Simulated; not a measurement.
# O3Rh2, PBE: a self-consistent calculation at fixed positions

Program: an electronic-structure code (development build), plane waves with its own PAW datasets. The cell is a crystal's, with a point defect. It was generated, and needn't be a real material.

## Input

Lengths are in Å, energies in eV and positions fractional. Keys for the starting density, mixing and convergence are left out.

```yaml
crystal:
  lattice:
    - [4.491849, 0.07502, -0.041563]
    - [0.07502, 4.556693, 0.041351]
    - [-0.02861, 0.028464, 3.123055]
  atoms:
    - { symbol: O, position: [0.301488, 0.319312, 0.034634] }
    - { symbol: O, position: [0.229911, 0.791197, 0.517071] }
    - { symbol: O, position: [0.82808, 0.196112, 0.466431] }
    - { symbol: Rh, position: [0.996597, 0.985189, 0.029435] }
    - { symbol: Rh, position: [0.497815, 0.521078, 0.510596] }
kpoints:
  mp_grid: { grid: [4, 4, 6], shift: [0.5, 0.5, 0.0] }
magnetization:
  spin_polarized: false
scf:
  occupations: { method: fermi_dirac }
  lower_state_search: "off"
hamiltonian:
  pseudopotentials: { kind: paw }
  xc: pbe
basis:
  ecutwfc: 420
```

## Result

- Free energy: -14501.8023 eV per cell, -2900.3605 eV per atom (its zero depends on the PAW datasets)
- Energy extrapolated to zero smearing: -14501.7415 eV per cell
- Valence electrons: 52
- k-points at the start of the run: 48
- Spin: not polarised

Electrons near each atom are the smooth valence density's integral over a sphere (radii in Å: O 0.95, Rh 1.40). The spheres may overlap, only waves up to 11 Å⁻¹ are summed, and the values aren't ionic charges.

| Atom | Electrons |
|---|---|
| O 1 | 5.58 |
| O 2 | 5.82 |
| O 3 | 5.67 |
| Rh 4 | 16.54 |
| Rh 5 | 16.88 |

Long-wave Fourier components of the smooth valence density, as the integral over the cell of the density times exp(-iG·r), in electrons:

| h k l | d, Å | Re | Im |
|---|---|---|---|
| 0 1 0 | 4.554 | 0.93 | -1.65 |
| 1 0 0 | 4.489 | 1.47 | -5.41 |
| 1 1 0 | 3.252 | 27.9 | 1.87 |
| 1 -1 0 | 3.145 | 18.9 | 2.96 |
| 0 0 1 | 3.122 | -4.56 | -2.74 |
| 0 1 1 | 2.598 | 12.5 | -6.14 |
| 1 0 -1 | 2.586 | 14.3 | -0.49 |
| 0 1 -1 | 2.553 | 15.9 | -1.90 |
| 1 0 1 | 2.541 | 14.9 | -5.14 |
| 0 2 0 | 2.277 | 7.70 | 1.56 |
| 1 1 -1 | 2.253 | -9.89 | 5.84 |
| 1 1 1 | 2.252 | -8.56 | 4.36 |
| 1 -1 -1 | 2.245 | 8.12 | -1.05 |
| 2 0 0 | 2.245 | 7.81 | 4.62 |

This state isn't known to be the ground state.
